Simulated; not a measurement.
# Ho3Ag3Ge3, PBE +U: a self-consistent calculation at fixed positions

Program: an electronic-structure code (development build), plane waves with its own PAW datasets. The cell matches entry 1509368 of the Crystallography Open Database, at 0.979 times its volume per atom.

## Input

Lengths are in Å, energies in eV and positions fractional. Keys for the starting density, mixing and convergence are left out.

```yaml
crystal:
  lattice:
    - [7.03673349, 0.0, 0.0]
    - [-3.51836675, 6.09399074, 0.0]
    - [0.0, 0.0, 4.15717607]
  atoms:
    - { symbol: Ho, position: [0.5828, 0.0, 0.0], spin: 4.0 }
    - { symbol: Ho, position: [0.4172, 0.4172, 0.0], spin: -4.0 }
    - { symbol: Ho, position: [0.0, 0.5828, 0.0], spin: 4.0 }
    - { symbol: Ag, position: [0.3333, 0.6667, 0.5] }
    - { symbol: Ag, position: [0.6667, 0.3333, 0.5] }
    - { symbol: Ag, position: [0.0, 0.0, 0.0] }
    - { symbol: Ge, position: [0.2459, 0.0, 0.5] }
    - { symbol: Ge, position: [0.7541, 0.7541, 0.5] }
    - { symbol: Ge, position: [0.0, 0.2459, 0.5] }
kpoints:
  mp_grid: { grid: [3, 3, 4], shift: [0.0, 0.0, 0.0] }
magnetization:
  spin_polarized: true
scf:
  occupations: { method: fermi_dirac }
hamiltonian:
  pseudopotentials: { kind: paw }
  xc: pbe
  hubbard:
    projectors: all-electron-ortho-atomic
    sites: [{ species: Ho, l: f, u: 5.68, j: 0.64 }]
basis:
  ecutwfc: 420
```

## Result

- Free energy: -69618.4304 eV per cell, -7735.3812 eV per atom (its zero depends on the PAW datasets)
- Energy extrapolated to zero smearing: -69618.3586 eV per cell
- Valence electrons: 162
- k-points at the start of the run: 19 (the crystal's symmetry wasn't imposed)
- Spin: collinear
- Total spin moment of the cell: about 4.1 μB

Electrons near each atom are the smooth valence density's integral over a sphere (radii in Å: Ho 1.40, Ag 1.40, Ge 1.40). The spheres may overlap, only waves up to 11 Å⁻¹ are summed, and the values aren't ionic charges. The spin moments are the program's own, from other spheres that don't overlap.

| Atom | Electrons | Spin moment, μB |
|---|---|---|
| Ho 1 | 18.81 | 4.04 |
| Ho 2 | 18.81 | -4.05 |
| Ho 3 | 18.81 | 4.04 |
| Ag 4 | 18.38 | 0.00 |
| Ag 5 | 18.38 | 0.00 |
| Ag 6 | 18.35 | 0.00 |
| Ge 7 | 12.98 | 0.00 |
| Ge 8 | 12.98 | -0.01 |
| Ge 9 | 12.98 | 0.00 |

Long-wave Fourier components of the smooth valence density, as its integral over the cell times exp(-iG·r), in electrons:

| h k l | d, Å | Re | Im |
|---|---|---|---|
| 0 1 0 | 6.094 | -0.32 | 0.00 |
| 1 -1 0 | 6.094 | -0.34 | 0.00 |
| 1 0 0 | 6.094 | -0.32 | 0.00 |
| 0 0 1 | 4.157 | -0.75 | 0.00 |
| 1 -2 0 | 3.518 | 13.9 | 6.92 |
| 1 1 0 | 3.518 | 13.9 | 6.92 |
| 2 -1 0 | 3.518 | 13.9 | -6.92 |
| 0 1 1 | 3.434 | 5.87 | 0.00 |
| 0 1 -1 | 3.434 | 5.87 | 0.00 |
| 1 -1 1 | 3.434 | 5.89 | 0.00 |
| 1 -1 -1 | 3.434 | 5.89 | 0.00 |
| 1 0 1 | 3.434 | 5.87 | 0.00 |
| 1 0 -1 | 3.434 | 5.87 | 0.00 |
| 0 2 0 | 3.047 | 17.3 | 0.00 |

This state isn't known to be the ground state. An open f shell has many self-consistent states, and a run often ends in a higher one.
